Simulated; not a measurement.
# Sc3Ge4Mg2, PBE: a self-consistent calculation at fixed positions

Program: an electronic-structure code (development build), plane waves with its own PAW datasets. The cell is a crystal's, with a point defect. It was generated, and needn't be a real material.

## Input

Lengths are in Å, energies in eV and positions fractional. Keys for the starting density, mixing and convergence are left out.

```yaml
crystal:
  lattice:
    - [7.097215, -0.144146, 0.073423]
    - [-0.144146, 7.073383, 0.00733]
    - [0.040176, 0.004011, 3.749112]
  atoms:
    - { symbol: Sc, position: [0.375709, 0.190787, 0.465846] }
    - { symbol: Sc, position: [0.832005, 0.299999, 0.468316] }
    - { symbol: Sc, position: [0.682049, 0.836276, 0.537111] }
    - { symbol: Ge, position: [0.376242, 0.886514, 0.971254] }
    - { symbol: Ge, position: [0.146786, 0.392407, 0.029269] }
    - { symbol: Ge, position: [0.619458, 0.101778, 0.898359] }
    - { symbol: Ge, position: [0.89062, 0.635851, 0.074728] }
    - { symbol: Mg, position: [0.98251, 0.979913, 0.020752] }
    - { symbol: Mg, position: [0.470971, 0.481752, 0.010945] }
kpoints:
  mp_grid: { grid: [3, 3, 5], shift: [0.0, 0.5, 0.0] }
magnetization:
  spin_polarized: true
scf:
  occupations: { method: fermi_dirac, width: 0.0117 }
hamiltonian:
  pseudopotentials: { kind: paw }
  xc: pbe
basis:
  ecutwfc: 420
```

## Result

- Free energy: -27436.2442 eV per cell, -3048.4716 eV per atom (its zero depends on the PAW datasets)
- Energy extrapolated to zero smearing: -27436.2423 eV per cell
- Valence electrons: 109
- k-points at the start of the run: 23
- Spin: collinear, with every site's spin moment under 0.01 μB

Electrons near each atom are the smooth valence density's integral over a sphere (radii in Å: Sc 1.40, Ge 1.40, Mg 1.40). The spheres may overlap, only waves up to 11 Å⁻¹ are summed, and the values aren't ionic charges.

| Atom | Electrons |
|---|---|
| Sc 1 | 9.71 |
| Sc 2 | 9.54 |
| Sc 3 | 9.74 |
| Ge 4 | 13.07 |
| Ge 5 | 12.99 |
| Ge 6 | 13.55 |
| Ge 7 | 12.96 |
| Mg 8 | 9.04 |
| Mg 9 | 9.09 |

Long-wave Fourier components of the smooth valence density, as its integral over the cell times exp(-iG·r), in electrons:

| h k l | d, Å | Re | Im |
|---|---|---|---|
| 1 0 0 | 7.092 | -6.94 | 7.45 |
| 0 1 0 | 7.069 | 7.14 | -7.46 |
| 1 -1 0 | 5.112 | -7.17 | 1.94 |
| 1 1 0 | 4.908 | -20.7 | 7.45 |
| 0 0 1 | 3.748 | 33.2 | -1.34 |
| 2 0 0 | 3.546 | 6.22 | 12.5 |
| 0 2 0 | 3.534 | 5.72 | 9.49 |
| 1 0 1 | 3.343 | 1.39 | -22.8 |
| 0 1 1 | 3.316 | -2.66 | 20.3 |
| 0 1 -1 | 3.308 | -4.21 | -1.96 |
| 1 0 -1 | 3.285 | 6.84 | -0.06 |
| 2 -1 0 | 3.222 | 10.8 | -4.68 |
| 1 -2 0 | 3.216 | -16.8 | -7.23 |
| 2 1 0 | 3.119 | -9.35 | 0.08 |

This state isn't known to be the ground state.
